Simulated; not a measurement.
# Ru3TmB2, PBE: a self-consistent calculation at fixed positions

Program: an electronic-structure code (development build), plane waves with its own PAW datasets. The cell matches entry 1510823 of the Crystallography Open Database, at 0.986 times its volume per atom.

## Input

Lengths are in Å, energies in eV and positions fractional. Keys for the starting density, mixing and convergence are left out.

```yaml
crystal:
  lattice:
    - [5.43499852, 0.0, 0.0]
    - [-2.71749926, 4.70684208, 0.0]
    - [0.0, 0.0, 2.99765895]
  atoms:
    - { symbol: Ru, position: [0.5, 0.0, 0.5] }
    - { symbol: Ru, position: [0.5, 0.5, 0.5] }
    - { symbol: Ru, position: [0.0, 0.5, 0.5] }
    - { symbol: Tm, position: [0.0, 0.0, 0.0] }
    - { symbol: B, position: [0.3333, 0.6667, 0.0] }
    - { symbol: B, position: [0.6666, 0.3333, 0.0] }
kpoints:
  mp_grid: { grid: [4, 4, 6], shift: [0.0, 0.0, 0.0] }
magnetization:
  spin_polarized: true
scf:
  occupations: { method: fermi_dirac }
hamiltonian:
  pseudopotentials: { kind: paw }
  xc: pbe
basis:
  ecutwfc: 420
```

## Result

- Free energy: -30861.8760 eV per cell, -5143.6460 eV per atom (its zero depends on the PAW datasets)
- Energy extrapolated to zero smearing: -30861.7260 eV per cell
- Valence electrons: 77
- k-points at the start of the run: 52 (the crystal's symmetry wasn't imposed)
- Spin: collinear
- Total spin moment of the cell: about 1.6 μB

Electrons near each atom are the smooth valence density's integral over a sphere (radii in Å: Ru 1.40, Tm 1.40, B 1.15). The spheres may overlap, only waves up to 11 Å⁻¹ are summed, and the values aren't ionic charges. The spin moments are the program's own, from other spheres that don't overlap.

| Atom | Electrons | Spin moment, μB |
|---|---|---|
| Ru 1 | 15.60 | 0.04 |
| Ru 2 | 15.60 | 0.04 |
| Ru 3 | 15.60 | 0.04 |
| Tm 4 | 20.96 | 1.52 |
| B 5 | 3.22 | -0.01 |
| B 6 | 3.22 | -0.01 |

Long-wave Fourier components of the smooth valence density, as its integral over the cell times exp(-iG·r), in electrons:

| h k l | d, Å | Re | Im |
|---|---|---|---|
| 1 0 0 | 4.707 | 4.15 | 0.00 |
| 1 -1 0 | 4.707 | 4.15 | 0.00 |
| 0 1 0 | 4.707 | 4.15 | 0.00 |
| 0 0 1 | 2.998 | -10.4 | 0.00 |
| 2 -1 0 | 2.717 | 8.18 | 0.00 |
| 1 1 0 | 2.717 | 8.18 | 0.00 |
| 1 -2 0 | 2.717 | 8.18 | 0.00 |
| 1 0 1 | 2.528 | 21.1 | 0.00 |
| 1 0 -1 | 2.528 | 21.1 | 0.00 |
| 1 -1 1 | 2.528 | 21.1 | 0.00 |
| 1 -1 -1 | 2.528 | 21.1 | 0.00 |
| 0 1 1 | 2.528 | 21.1 | 0.00 |
| 0 1 -1 | 2.528 | 21.1 | 0.00 |
| 2 0 0 | 2.353 | 34.4 | 0.00 |

This state isn't known to be the ground state. An open f shell has many self-consistent states, and a run often ends in a higher one.
